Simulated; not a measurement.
# Ba2Na2O6B, a composed functional: a self-consistent calculation at fixed positions

Program: an electronic-structure code (development build), plane waves with its own PAW datasets. The cell is a crystal's, with a point defect. It was generated, and needn't be a real material.

## Input

Lengths are in Å, energies in eV and positions fractional. Keys for the starting density, mixing and convergence are left out.

```yaml
crystal:
  lattice:
    - [4.828484, 2.731823, -0.032783]
    - [4.838855, -2.749667, -0.007534]
    - [0.986949, 0.025968, -6.211418]
  atoms:
    - { symbol: Ba, position: [0.614303, 0.699632, 0.251429] }
    - { symbol: Ba, position: [0.323582, 0.365787, 0.735202] }
    - { symbol: Na, position: [0.992597, 0.001616, 0.997133] }
    - { symbol: Na, position: [0.99553, 0.024596, 0.507196] }
    - { symbol: O, position: [0.805229, 0.823354, 0.801996] }
    - { symbol: O, position: [0.16734, 0.223437, 0.183069] }
    - { symbol: O, position: [0.818378, 0.392459, 0.715085] }
    - { symbol: O, position: [0.586862, 0.165481, 0.265013] }
    - { symbol: O, position: [0.187959, 0.620849, 0.290412] }
    - { symbol: O, position: [0.417254, 0.816839, 0.722604] }
    - { symbol: B, position: [0.321762, 0.337605, 0.256627] }
kpoints:
  mp_grid: { grid: [4, 4, 3], shift: [0.5, 0.5, 0.5] }
magnetization:
  spin_polarized: false
scf:
  occupations: { method: fermi_dirac }
  lower_state_search: "off"
hamiltonian:
  pseudopotentials: { kind: paw }
  xc: { exchange: r2scan, correlation: pbe }
total_charge: -1
basis:
  ecutwfc: 500
```

## Result

- Free energy: -18471.9228 eV per cell, -1679.2657 eV per atom (its zero depends on the PAW datasets)
- Energy extrapolated to zero smearing: -18471.8619 eV per cell
- Valence electrons: 78
- k-points at the start of the run: 24
- Spin: not polarised

Electrons near each atom are the smooth valence density's integral over a sphere (radii in Å: Ba 1.40, Na 1.40, O 0.95, B 1.15). The spheres may overlap, only waves up to 11 Å⁻¹ are summed, and the values aren't ionic charges.

| Atom | Electrons |
|---|---|
| Ba 1 | 7.43 |
| Ba 2 | 7.42 |
| Na 3 | 8.42 |
| Na 4 | 8.44 |
| O 5 | 5.50 |
| O 6 | 5.86 |
| O 7 | 5.49 |
| O 8 | 6.01 |
| O 9 | 5.91 |
| O 10 | 5.45 |
| B 11 | 5.57 |

Long-wave Fourier components of the smooth valence density, as its integral over the cell times exp(-iG·r), in electrons:

| h k l | d, Å | Re | Im |
|---|---|---|---|
| 0 0 1 | 6.207 | -0.86 | -1.48 |
| 1 1 0 | 4.771 | 5.43 | 1.32 |
| 0 1 0 | 4.763 | 8.44 | -1.56 |
| 1 0 0 | 4.742 | 6.79 | -2.13 |
| 1 1 1 | 4.116 | 1.61 | 2.52 |
| 1 0 1 | 3.939 | -4.27 | 3.01 |
| 0 1 1 | 3.919 | -1.48 | 0.33 |
| 0 1 -1 | 3.653 | 7.33 | 0.01 |
| 1 0 -1 | 3.618 | 8.72 | -1.47 |
| 1 1 -1 | 3.518 | -9.04 | -0.65 |
| 0 0 2 | 3.103 | -19.2 | -1.92 |
| 1 1 2 | 2.817 | 7.88 | -1.52 |
| 1 2 0 | 2.757 | 12.2 | 0.32 |
| 2 1 0 | 2.745 | 14.8 | -0.08 |

This state isn't known to be the ground state.
